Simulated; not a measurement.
# AuCrS2, r2SCAN: a self-consistent calculation at fixed positions

Program: an electronic-structure code (development build), plane waves with its own PAW datasets. The cell is strained, with displaced atoms. It was generated, and needn't be a real material.

## Input

Lengths are in Å, energies in eV and positions fractional. Keys for the starting density, mixing and convergence are left out.

```yaml
crystal:
  lattice:
    - [1.812218, 3.02657, 0.113827]
    - [-1.804879, 3.022333, 0.042685]
    - [-1.661166, 1.191677, 7.408268]
  atoms:
    - { symbol: Au, position: [0.811842, 0.319756, 0.509053] }
    - { symbol: Cr, position: [0.324798, 0.390887, 0.011814] }
    - { symbol: S, position: [0.95371, 0.081273, 0.832196] }
    - { symbol: S, position: [0.68549, 0.558524, 0.187943] }
kpoints:
  mp_grid: { grid: [6, 6, 3], shift: [0.0, 0.0, 0.5] }
magnetization:
  spin_polarized: false
scf:
  occupations: { method: fermi_dirac }
  lower_state_search: "off"
hamiltonian:
  pseudopotentials: { kind: paw }
  xc: r2scan
basis:
  ecutwfc: 500
```

## Result

- Free energy: -18358.4655 eV per cell, -4589.6164 eV per atom (its zero depends on the PAW datasets)
- Energy extrapolated to zero smearing: -18358.3729 eV per cell
- Valence electrons: 45
- k-points at the start of the run: 56
- Spin: not polarised

Electrons near each atom are the smooth valence density's integral over a sphere (radii in Å: Au 1.40, Cr 1.40, S 1.32). The spheres may overlap, only waves up to 11 Å⁻¹ are summed, and the values aren't ionic charges.

| Atom | Electrons |
|---|---|
| Au 1 | 17.78 |
| Cr 2 | 13.42 |
| S 3 | 5.43 |
| S 4 | 5.45 |

Long-wave Fourier components of the smooth valence density, as its integral over the cell times exp(-iG·r), in electrons:

| h k l | d, Å | Re | Im |
|---|---|---|---|
| 0 0 1 | 7.406 | 0.02 | -0.25 |
| 0 0 2 | 3.703 | 19.8 | -2.57 |
| 1 0 0 | 3.099 | 1.77 | 5.89 |
| 0 1 1 | 3.068 | 0.09 | 9.15 |
| 0 1 0 | 2.993 | -12.3 | -16.7 |
| 1 1 0 | 2.974 | 8.49 | -2.52 |
| 1 1 1 | 2.954 | -9.16 | 18.9 |
| 1 0 -1 | 2.944 | -7.97 | -21.1 |
| 1 0 1 | 2.781 | -7.21 | -13.6 |
| 0 1 2 | 2.699 | -11.1 | -10.4 |
| 1 1 -1 | 2.599 | -7.25 | 12.6 |
| 1 1 2 | 2.560 | 3.45 | 3.24 |
| 0 1 -1 | 2.552 | -3.55 | 0.44 |
| 1 0 -2 | 2.476 | -0.96 | -1.59 |

This state isn't known to be the ground state.
